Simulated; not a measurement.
# Cu2P2Na4, a composed functional: a self-consistent calculation at fixed positions

Program: an electronic-structure code (development build), plane waves with its own PAW datasets. The cell is strained, with displaced atoms. It was generated, and needn't be a real material.

## Input

Lengths are in Å, energies in eV and positions fractional. Keys for the starting density, mixing and convergence are left out.

```yaml
crystal:
  lattice:
    - [4.321967, 3.463965, 0.085696]
    - [4.375042, -3.529892, -0.023646]
    - [-0.037931, -0.083025, -5.521511]
  atoms:
    - { symbol: Cu, position: [0.489233, 0.511038, 0.004752] }
    - { symbol: Cu, position: [0.498723, 0.485794, 0.505566] }
    - { symbol: P, position: [0.253701, 0.763735, 0.732945] }
    - { symbol: P, position: [0.765611, 0.248655, 0.251112] }
    - { symbol: Na, position: [0.685033, 0.968749, 0.748239] }
    - { symbol: Na, position: [0.30884, 0.014056, 0.243229] }
    - { symbol: Na, position: [0.978122, 0.680195, 0.256433] }
    - { symbol: Na, position: [0.03324, 0.310126, 0.760207] }
kpoints:
  mp_grid: { grid: [4, 4, 3], shift: [0.0, 0.0, 0.5] }
magnetization:
  spin_polarized: false
scf:
  occupations: { method: fermi_dirac }
  lower_state_search: "off"
hamiltonian:
  pseudopotentials: { kind: paw }
  xc: { exchange: slater, correlation: pbe }
basis:
  ecutwfc: 420
```

## Result

- Free energy: -20290.5470 eV per cell, -2536.3184 eV per atom (its zero depends on the PAW datasets)
- Energy extrapolated to zero smearing: -20290.5464 eV per cell
- Valence electrons: 84
- k-points at the start of the run: 26
- Spin: not polarised

Electrons near each atom are the smooth valence density's integral over a sphere (radii in Å: Cu 1.40, P 1.39, Na 1.40). The spheres may overlap, only waves up to 11 Å⁻¹ are summed, and the values aren't ionic charges.

| Atom | Electrons |
|---|---|
| Cu 1 | 18.59 |
| Cu 2 | 18.57 |
| P 3 | 4.46 |
| P 4 | 4.39 |
| Na 5 | 8.28 |
| Na 6 | 8.29 |
| Na 7 | 8.28 |
| Na 8 | 8.27 |

Long-wave Fourier components of the smooth valence density, as the integral over the cell of the density times exp(-iG·r), in electrons:

| h k l | d, Å | Re | Im |
|---|---|---|---|
| 0 0 1 | 5.519 | -0.01 | 0.06 |
| 0 1 0 | 5.490 | -24.9 | 0.30 |
| 1 0 0 | 5.408 | -24.8 | -2.00 |
| 1 1 0 | 4.348 | 23.4 | 0.44 |
| 1 0 -1 | 3.928 | 5.51 | -0.38 |
| 0 1 1 | 3.922 | 5.89 | 1.97 |
| 0 1 -1 | 3.863 | -5.71 | 1.08 |
| 1 0 1 | 3.801 | -5.44 | -1.94 |
| 1 -1 0 | 3.495 | 19.2 | 1.31 |
| 1 1 -1 | 3.439 | 0.00 | -1.55 |
| 1 1 1 | 3.392 | -0.71 | -3.28 |
| 1 -1 -1 | 2.995 | 25.4 | 2.12 |
| 1 -1 1 | 2.913 | -25.0 | 4.81 |
| 0 0 2 | 2.760 | -0.49 | -1.43 |

This state isn't known to be the ground state.
